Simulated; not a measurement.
# Ge2Mo2Se2, r2SCAN: a self-consistent calculation at fixed positions

Program: an electronic-structure code (development build), plane waves with its own PAW datasets. The cell is a known structure type with other elements put in, at an estimated volume. It was generated, and needn't be a real material.

## Input

Lengths are in Å, energies in eV and positions fractional. Keys for the starting density, mixing and convergence are left out.

```yaml
crystal:
  lattice:
    - [3.654848, 0.0, 0.0]
    - [0.0, 3.654848, 0.0]
    - [0.0, 0.0, 8.161503]
  atoms:
    - { symbol: Ge, position: [0.0, 0.0, 0.0] }
    - { symbol: Ge, position: [0.5, 0.5, 0.0] }
    - { symbol: Mo, position: [0.0, 0.5, 0.268] }
    - { symbol: Mo, position: [0.5, 0.0, 0.732] }
    - { symbol: Se, position: [0.0, 0.5, 0.618] }
    - { symbol: Se, position: [0.5, 0.0, 0.382] }
kpoints:
  mp_grid: { grid: [5, 5, 3], shift: [0.0, 0.0, 0.5] }
magnetization:
  spin_polarized: false
scf:
  occupations: { method: gaussian, width: 0.0897 }
  lower_state_search: "off"
hamiltonian:
  pseudopotentials: { kind: paw }
  xc: r2scan
basis:
  ecutwfc: 500
```

## Result

- Free energy: -29496.3700 eV per cell, -4916.0617 eV per atom (its zero depends on the PAW datasets)
- Energy extrapolated to zero smearing: -29496.3603 eV per cell
- Valence electrons: 88
- k-points at the start of the run: 12
- Spin: not polarised

Electrons near each atom are the smooth valence density's integral over a sphere (radii in Å: Ge 1.40, Mo 1.40, Se 1.40). The spheres may overlap, only waves up to 11 Å⁻¹ are summed, and the values aren't ionic charges.

| Atom | Electrons |
|---|---|
| Ge 1 | 13.14 |
| Ge 2 | 13.14 |
| Mo 3 | 12.36 |
| Mo 4 | 12.36 |
| Se 5 | 15.08 |
| Se 6 | 15.08 |

Long-wave Fourier components of the smooth valence density, as its integral over the cell times exp(-iG·r), in electrons:

| h k l | d, Å | Re | Im |
|---|---|---|---|
| 0 0 1 | 8.162 | 1.23 | 0.00 |
| 0 0 2 | 4.081 | 5.31 | 0.00 |
| 0 1 1 | 3.336 | 0.00 | 1.27 |
| 0 1 -1 | 3.336 | 0.00 | -1.27 |
| 1 0 1 | 3.336 | 0.00 | -1.27 |
| 1 0 -1 | 3.336 | 0.00 | 1.27 |
| 0 1 2 | 2.723 | 0.00 | 17.3 |
| 0 1 -2 | 2.723 | 0.00 | -17.3 |
| 1 0 2 | 2.723 | 0.00 | -17.3 |
| 1 0 -2 | 2.723 | 0.00 | 17.3 |
| 0 0 3 | 2.720 | 34.9 | 0.00 |
| 1 1 0 | 2.584 | -14.8 | 0.00 |
| 1 -1 0 | 2.584 | -14.8 | 0.00 |
| 1 1 1 | 2.464 | 32.3 | 0.00 |

This state isn't known to be the ground state.
